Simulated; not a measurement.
# Ag2Ho, r2SCAN: a self-consistent calculation at fixed positions

Program: an electronic-structure code (development build), plane waves with its own PAW datasets. The cell is a slab in vacuum. It was generated, and needn't be a real material.

## Input

Lengths are in Å, energies in eV and positions fractional. Keys for the starting density, mixing and convergence are left out.

```yaml
crystal:
  lattice:
    - [3.657926, 0.0, 0.0]
    - [0.010468, -3.707096, 0.0]
    - [0.0, 0.0, 14.471702]
  atoms:
    - { symbol: Ag, position: [0.739438, 0.291934, 0.267633] }
    - { symbol: Ag, position: [0.704376, 0.235156, 0.035643] }
    - { symbol: Ho, position: [0.374171, 0.748967, 0.174023] }
kpoints:
  mp_grid: { grid: [5, 5, 1], shift: [0.5, 0.5, 0.0] }
magnetization:
  spin_polarized: false
scf:
  occupations: { method: methfessel_paxton, width: 0.0879 }
hamiltonian:
  pseudopotentials: { kind: paw }
  xc: r2scan
basis:
  ecutwfc: 500
```

## Result

- Free energy: -26533.8046 eV per cell, -8844.6015 eV per atom (its zero depends on the PAW datasets)
- Energy extrapolated to zero smearing: -26533.7918 eV per cell
- Valence electrons: 59
- k-points at the start of the run: 13
- Spin: not polarised

Electrons near each atom are the smooth valence density's integral over a sphere (radii in Å: Ag 1.40, Ho 1.40). The spheres may overlap, only waves up to 11 Å⁻¹ are summed, and the values aren't ionic charges.

| Atom | Electrons |
|---|---|
| Ag 1 | 18.16 |
| Ag 2 | 17.97 |
| Ho 3 | 18.99 |

Long-wave Fourier components of the smooth valence density, as its integral over the cell times exp(-iG·r), in electrons:

| h k l | d, Å | Re | Im |
|---|---|---|---|
| 0 0 1 | 14.472 | 25.5 | -40.8 |
| 0 0 2 | 7.236 | -12.3 | -19.3 |
| 0 0 3 | 4.824 | 0.73 | 7.49 |
| 0 1 0 | 3.707 | -2.52 | -13.0 |
| 1 0 0 | 3.658 | -15.7 | 17.1 |
| 0 0 4 | 3.618 | 16.7 | -2.92 |
| 0 1 1 | 3.591 | -1.77 | -1.89 |
| 0 1 -1 | 3.591 | 5.06 | -8.83 |
| 1 0 1 | 3.546 | -1.10 | 17.9 |
| 1 0 -1 | 3.546 | -16.2 | -4.47 |
| 0 1 2 | 3.299 | 13.3 | -8.91 |
| 0 1 -2 | 3.299 | -3.99 | -6.43 |
| 1 0 2 | 3.264 | -2.22 | 14.1 |
| 1 0 -2 | 3.264 | 8.81 | -5.32 |

This state isn't known to be the ground state.
